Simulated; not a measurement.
# V2N6Ca6, a composed functional: a self-consistent calculation at fixed positions

Program: an electronic-structure code (development build), plane waves with its own PAW datasets. The cell is strained, with displaced atoms. It was generated, and needn't be a real material.

## Input

Lengths are in Å, energies in eV and positions fractional. Keys for the starting density, mixing and convergence are left out.

```yaml
crystal:
  lattice:
    - [4.318266, 5.219135, -0.216693]
    - [4.589406, -5.442316, -0.004517]
    - [0.13111, 0.103512, -5.094184]
  atoms:
    - { symbol: V, position: [0.325068, 0.701191, 0.744106] }
    - { symbol: V, position: [0.706391, 0.283878, 0.23985] }
    - { symbol: "N", position: [0.110462, 0.821658, 0.757273] }
    - { symbol: "N", position: [0.876177, 0.139206, 0.264679] }
    - { symbol: "N", position: [0.174797, 0.451288, 0.777386] }
    - { symbol: "N", position: [0.841316, 0.5615, 0.221928] }
    - { symbol: "N", position: [0.425877, 0.178318, 0.25857] }
    - { symbol: "N", position: [0.585296, 0.833496, 0.707242] }
    - { symbol: Ca, position: [0.078917, 0.867331, 0.304888] }
    - { symbol: Ca, position: [0.916718, 0.090047, 0.739967] }
    - { symbol: Ca, position: [0.59622, 0.847141, 0.316758] }
    - { symbol: Ca, position: [0.421645, 0.155368, 0.78095] }
    - { symbol: Ca, position: [0.865509, 0.621906, 0.754452] }
    - { symbol: Ca, position: [0.191611, 0.401599, 0.228593] }
kpoints:
  mp_grid: { grid: [3, 3, 4], shift: [0.5, 0.0, 0.0] }
magnetization:
  spin_polarized: false
scf:
  occupations: { method: fermi_dirac, width: 0.069 }
  lower_state_search: "off"
hamiltonian:
  pseudopotentials: { kind: paw }
  xc: { exchange: rpw86, correlation: lda }
basis:
  ecutwfc: 420
```

## Result

- Free energy: -19443.7515 eV per cell, -1388.8394 eV per atom (its zero depends on the PAW datasets)
- Energy extrapolated to zero smearing: -19443.7506 eV per cell
- Valence electrons: 116
- k-points at the start of the run: 19
- Spin: not polarised

Electrons near each atom are the smooth valence density's integral over a sphere (radii in Å: V 1.40, N 1.02, Ca 1.40). The spheres may overlap, only waves up to 11 Å⁻¹ are summed, and the values aren't ionic charges.

| Atom | Electrons |
|---|---|
| V 1 | 13.21 |
| V 2 | 13.20 |
| N 3 | 5.04 |
| N 4 | 5.05 |
| N 5 | 4.80 |
| N 6 | 4.74 |
| N 7 | 4.82 |
| N 8 | 4.97 |
| Ca 9 | 8.58 |
| Ca 10 | 8.53 |
| Ca 11 | 8.85 |
| Ca 12 | 8.48 |
| Ca 13 | 8.86 |
| Ca 14 | 8.55 |

Long-wave Fourier components of the smooth valence density, as its integral over the cell times exp(-iG·r), in electrons:

| h k l | d, Å | Re | Im |
|---|---|---|---|
| 0 1 0 | 7.005 | 4.10 | 3.28 |
| 1 0 0 | 6.655 | 4.08 | 0.70 |
| 1 -1 0 | 5.322 | -13.8 | 1.80 |
| 0 0 1 | 5.086 | -3.35 | 0.86 |
| 1 1 0 | 4.445 | 2.10 | 7.93 |
| 1 0 1 | 4.175 | 17.0 | -2.00 |
| 0 1 1 | 4.142 | -26.4 | -6.15 |
| 0 1 -1 | 4.090 | 14.2 | -7.19 |
| 1 0 -1 | 3.919 | -14.6 | -1.95 |
| 1 -1 1 | 3.757 | -6.68 | -2.96 |
| 1 -1 -1 | 3.602 | 4.20 | -3.98 |
| 0 2 0 | 3.502 | -17.7 | -2.16 |
| 1 1 1 | 3.437 | -1.31 | 1.35 |
| 1 -2 0 | 3.356 | 8.94 | -0.03 |

This state isn't known to be the ground state.
